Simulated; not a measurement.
# Br4Be2, PBEsol: a self-consistent calculation at fixed positions

Program: an electronic-structure code (development build), plane waves with its own PAW datasets. The cell matches entry 1526850 of the Crystallography Open Database, at 0.997 times its volume per atom.

## Input

Lengths are in Å, energies in eV and positions fractional. Keys for the starting density, mixing and convergence are left out.

```yaml
crystal:
  lattice:
    - [0.0, 0.0, 5.536644]
    - [5.562614, 0.0, 0.0]
    - [2.781307, 5.196535, -2.768322]
  atoms:
    - { symbol: Br, position: [0.11501, 0.09919, 0.23002] }
    - { symbol: Br, position: [0.88499, 0.90081, 0.76998] }
    - { symbol: Br, position: [0.38499, 0.32921, 0.76998] }
    - { symbol: Br, position: [0.61501, 0.67079, 0.23002] }
    - { symbol: Be, position: [0.25, 0.0, 0.0] }
    - { symbol: Be, position: [0.75, 0.0, 0.0] }
kpoints:
  mp_grid: { grid: [4, 4, 4], shift: [0.0, 0.0, 0.5] }
magnetization:
  spin_polarized: false
scf:
  occupations: { method: fermi_dirac }
  lower_state_search: "off"
hamiltonian:
  pseudopotentials: { kind: paw }
  xc: pbesol
basis:
  ecutwfc: 420
```

## Result

- Free energy: -11132.6498 eV per cell, -1855.4416 eV per atom (its zero depends on the PAW datasets)
- Energy extrapolated to zero smearing: -11132.6498 eV per cell
- Valence electrons: 32
- k-points at the start of the run: 17
- Spin: not polarised

Electrons near each atom are the smooth valence density's integral over a sphere (radii in Å: Br 1.40, Be 1.31). The spheres may overlap, only waves up to 11 Å⁻¹ are summed, and the values aren't ionic charges.

| Atom | Electrons |
|---|---|
| Br 1 | 6.17 |
| Br 2 | 6.17 |
| Br 3 | 6.17 |
| Br 4 | 6.17 |
| Be 5 | 2.24 |
| Be 6 | 2.24 |

Long-wave Fourier components of the smooth valence density, as its integral over the cell times exp(-iG·r), in electrons:

| h k l | d, Å | Re | Im |
|---|---|---|---|
| 0 0 1 | 5.197 | 5.11 | 0.00 |
| 0 1 0 | 4.904 | 5.65 | 0.00 |
| 0 1 1 | 4.904 | 5.65 | 0.00 |
| 1 1 1 | 3.132 | -11.9 | 0.00 |
| 1 1 -1 | 3.132 | 11.9 | 0.00 |
| 1 -1 0 | 3.132 | 11.9 | 0.00 |
| 1 -1 -2 | 3.132 | -11.9 | 0.00 |
| 0 1 2 | 2.941 | -0.59 | 0.00 |
| 0 1 -1 | 2.941 | -0.59 | 0.00 |
| 0 2 1 | 2.781 | -7.80 | 0.00 |
| 2 0 -1 | 2.768 | 9.06 | 0.00 |
| 0 0 2 | 2.598 | -7.27 | 0.00 |
| 0 2 0 | 2.452 | -0.42 | 0.00 |
| 0 2 2 | 2.452 | -0.42 | 0.00 |

This state isn't known to be the ground state.
